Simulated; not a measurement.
# OsCaBa2O6, r2SCAN: a self-consistent calculation at fixed positions

Program: an electronic-structure code (development build), plane waves with its own PAW datasets. The cell is a known structure type with other elements put in, at an estimated volume. It was generated, and needn't be a real material.

## Input

Lengths are in Å, energies in eV and positions fractional. Keys for the starting density, mixing and convergence are left out.

```yaml
crystal:
  lattice:
    - [0.0, 4.23716857, 4.23716857]
    - [4.23716857, 0.0, 4.23716857]
    - [4.23716857, 4.23716857, 0.0]
  atoms:
    - { symbol: Os, position: [0.0, 0.0, 0.0], spin: 2.0 }
    - { symbol: Ca, position: [0.5, 0.5, 0.5] }
    - { symbol: Ba, position: [0.25, 0.25, 0.25] }
    - { symbol: Ba, position: [0.75, 0.75, 0.75] }
    - { symbol: O, position: [0.769047592, 0.230952408, 0.230952408] }
    - { symbol: O, position: [0.230952408, 0.769047592, 0.769047592] }
    - { symbol: O, position: [0.230952408, 0.769047592, 0.230952408] }
    - { symbol: O, position: [0.769047592, 0.230952408, 0.769047592] }
    - { symbol: O, position: [0.230952408, 0.230952408, 0.769047592] }
    - { symbol: O, position: [0.769047592, 0.769047592, 0.230952408] }
kpoints:
  mp_grid: { grid: [4, 4, 4], shift: [0.0, 0.0, 0.0] }
magnetization:
  spin_polarized: true
scf:
  occupations: { method: fermi_dirac, width: 0.023 }
hamiltonian:
  pseudopotentials: { kind: paw }
  xc: r2scan
basis:
  ecutwfc: 500
```

## Result

- Free energy: -28569.3076 eV per cell, -2856.9308 eV per atom (its zero depends on the PAW datasets)
- Energy extrapolated to zero smearing: -28569.3019 eV per cell
- Valence electrons: 82
- k-points at the start of the run: 8
- Spin: collinear
- Total spin moment of the cell: about 2.0 μB

Electrons near each atom are the smooth valence density's integral over a sphere (radii in Å: Os 1.40, Ca 1.40, Ba 1.40, O 0.95). The spheres may overlap, only waves up to 11 Å⁻¹ are summed, and the values aren't ionic charges. The spin moments are the program's own, from other spheres that don't overlap.

| Atom | Electrons | Spin moment, μB |
|---|---|---|
| Os 1 | 15.45 | 0.94 |
| Ca 2 | 8.75 | 0.01 |
| Ba 3 | 7.32 | 0.01 |
| Ba 4 | 7.32 | 0.01 |
| O 5 | 5.70 | 0.07 |
| O 6 | 5.70 | 0.07 |
| O 7 | 5.70 | 0.07 |
| O 8 | 5.70 | 0.07 |
| O 9 | 5.70 | 0.07 |
| O 10 | 5.70 | 0.07 |

Long-wave Fourier components of the smooth valence density, as its integral over the cell times exp(-iG·r), in electrons:

| h k l | d, Å | Re | Im |
|---|---|---|---|
| 0 0 1 | 4.893 | 8.59 | 0.00 |
| 0 1 0 | 4.893 | 8.59 | 0.00 |
| 1 0 0 | 4.893 | 8.59 | 0.00 |
| 1 1 1 | 4.893 | 8.59 | 0.00 |
| 0 1 1 | 4.237 | 18.5 | 0.00 |
| 1 0 1 | 4.237 | 18.5 | 0.00 |
| 1 1 0 | 4.237 | 18.5 | 0.00 |
| 0 1 -1 | 2.996 | 12.6 | 0.00 |
| 1 0 -1 | 2.996 | 12.6 | 0.00 |
| 1 1 2 | 2.996 | 12.6 | 0.00 |
| 1 2 1 | 2.996 | 12.6 | 0.00 |
| 1 -1 0 | 2.996 | 12.6 | 0.00 |
| 2 1 1 | 2.996 | 12.6 | 0.00 |
| 0 1 2 | 2.555 | 1.56 | 0.00 |

This state isn't known to be the ground state.
